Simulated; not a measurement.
# Tl4P4Ag4, a composed functional: a self-consistent calculation at fixed positions

Program: an electronic-structure code (development build), plane waves with its own PAW datasets. The cell is a known structure type with other elements put in, at an estimated volume. It was generated, and needn't be a real material.

## Input

Lengths are in Å, energies in eV and positions fractional. Keys for the starting density, mixing and convergence are left out.

```yaml
crystal:
  lattice:
    - [8.236669, 0.0, 0.0]
    - [0.0, 4.567145, 0.0]
    - [0.0, 0.0, 7.292002]
  atoms:
    - { symbol: Tl, position: [0.4899, 0.25, 0.3254] }
    - { symbol: Tl, position: [0.0101, 0.75, 0.8254] }
    - { symbol: Tl, position: [0.9899, 0.25, 0.1746] }
    - { symbol: Tl, position: [0.5101, 0.75, 0.6746] }
    - { symbol: P, position: [0.3141, 0.25, 0.8933] }
    - { symbol: P, position: [0.1859, 0.75, 0.3933] }
    - { symbol: P, position: [0.8141, 0.25, 0.6067] }
    - { symbol: P, position: [0.6859, 0.75, 0.1067] }
    - { symbol: Ag, position: [0.1613, 0.25, 0.5794] }
    - { symbol: Ag, position: [0.3387, 0.75, 0.0794] }
    - { symbol: Ag, position: [0.6613, 0.25, 0.9206] }
    - { symbol: Ag, position: [0.8387, 0.75, 0.4206] }
kpoints:
  mp_grid: { grid: [3, 4, 3], shift: [0.0, 0.5, 0.0] }
magnetization:
  spin_polarized: false
scf:
  occupations: { method: fermi_dirac }
  lower_state_search: "off"
hamiltonian:
  pseudopotentials: { kind: paw }
  xc:
    exchange: { pbe: { weight: 1.0, kappa: 0.639, mu: 0.2212 } }
    correlation: pbesol
basis:
  ecutwfc: 420
```

## Result

- Free energy: -79235.4335 eV per cell, -6602.9528 eV per atom (its zero depends on the PAW datasets)
- Energy extrapolated to zero smearing: -79235.2909 eV per cell
- Valence electrons: 148
- k-points at the start of the run: 8
- Spin: not polarised

Electrons near each atom are the smooth valence density's integral over a sphere (radii in Å: Tl 1.40, P 1.39, Ag 1.40). The spheres may overlap, only waves up to 11 Å⁻¹ are summed, and the values aren't ionic charges.

| Atom | Electrons |
|---|---|
| Tl 1 | 11.21 |
| Tl 2 | 11.21 |
| Tl 3 | 11.21 |
| Tl 4 | 11.21 |
| P 5 | 4.22 |
| P 6 | 4.22 |
| P 7 | 4.22 |
| P 8 | 4.22 |
| Ag 9 | 18.03 |
| Ag 10 | 18.03 |
| Ag 11 | 18.03 |
| Ag 12 | 18.03 |

Long-wave Fourier components of the smooth valence density, as its integral over the cell times exp(-iG·r), in electrons:

| h k l | d, Å | Re | Im |
|---|---|---|---|
| 1 0 1 | 5.460 | -16.3 | 0.00 |
| 1 0 -1 | 5.460 | -16.3 | 0.00 |
| 2 0 0 | 4.118 | 1.09 | 0.00 |
| 0 1 1 | 3.871 | 4.03 | 0.00 |
| 0 1 -1 | 3.871 | -4.03 | 0.00 |
| 0 0 2 | 3.646 | 13.9 | 0.00 |
| 2 0 1 | 3.586 | 23.6 | 0.00 |
| 2 0 -1 | 3.586 | -23.6 | 0.00 |
| 1 1 1 | 3.503 | 35.7 | 0.00 |
| 1 1 -1 | 3.503 | 35.7 | 0.00 |
| 1 -1 1 | 3.503 | -35.7 | 0.00 |
| 1 -1 -1 | 3.503 | -35.7 | 0.00 |
| 1 0 2 | 3.334 | -29.3 | 0.00 |
| 1 0 -2 | 3.334 | 29.3 | 0.00 |

This state isn't known to be the ground state.
